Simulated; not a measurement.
# Yb2N2, r2SCAN: a self-consistent calculation at fixed positions

Program: an electronic-structure code (development build), plane waves with its own PAW datasets. The cell matches entry 9008771 of the Crystallography Open Database, at 1.025 times its volume per atom.

## Input

Lengths are in Å, energies in eV and positions fractional. Keys for the starting density, mixing and convergence are left out.

```yaml
crystal:
  lattice:
    - [2.41230012, 4.82460024, 2.41230012]
    - [2.41230012, 0.0, 2.41230012]
    - [-2.41230012, 0.0, 2.41230012]
  atoms:
    - { symbol: Yb, position: [0.0, 0.0, 0.0], spin: 1.0 }
    - { symbol: Yb, position: [0.5, 0.0, 0.5], spin: 1.0 }
    - { symbol: "N", position: [0.0, 0.5, 0.5] }
    - { symbol: "N", position: [0.5, 0.5, 0.0] }
kpoints:
  mp_grid: { grid: [4, 6, 5], shift: [0.0, 0.0, 0.0] }
magnetization:
  spin_polarized: true
scf:
  occupations: { method: tetrahedron }
hamiltonian:
  pseudopotentials: { kind: paw }
  xc: r2scan
basis:
  ecutwfc: 500
```

## Result

- Free energy: -28387.5353 eV per cell, -7096.8838 eV per atom (its zero depends on the PAW datasets)
- Valence electrons: 58
- k-points at the start of the run: 62 (the crystal's symmetry wasn't imposed)
- Spin: collinear
- Total spin moment of the cell: about 2.0 μB

Electrons near each atom are the smooth valence density's integral over a sphere (radii in Å: Yb 1.40, N 1.02). The spheres may overlap, only waves up to 11 Å⁻¹ are summed, and the values aren't ionic charges. The spin moments are the program's own, from other spheres that don't overlap.

| Atom | Electrons | Spin moment, μB |
|---|---|---|
| Yb 1 | 22.09 | 0.86 |
| Yb 2 | 22.09 | 0.86 |
| N 3 | 4.87 | 0.11 |
| N 4 | 4.87 | 0.11 |

Long-wave Fourier components of the smooth valence density, as its integral over the cell times exp(-iG·r), in electrons:

| h k l | d, Å | Re | Im |
|---|---|---|---|
| 0 1 0 | 2.785 | 24.5 | 0.00 |
| 1 0 1 | 2.785 | 24.6 | 0.00 |
| 1 0 -1 | 2.785 | 24.6 | 0.00 |
| 2 1 0 | 2.785 | 24.5 | 0.00 |
| 1 1 1 | 2.412 | 33.7 | 0.00 |
| 1 1 -1 | 2.412 | 33.7 | 0.00 |
| 2 0 0 | 2.412 | 33.7 | 0.00 |
| 3 1 -1 | 1.706 | 22.1 | 0.00 |
| 0 0 2 | 1.706 | 22.1 | 0.00 |
| 1 -1 1 | 1.706 | 22.1 | 0.00 |
| 1 -1 -1 | 1.706 | 22.1 | 0.00 |
| 2 2 0 | 1.706 | 22.1 | 0.00 |
| 3 1 1 | 1.706 | 22.1 | 0.00 |
| 3 2 0 | 1.608 | 0.04 | 0.00 |

This state isn't known to be the ground state.
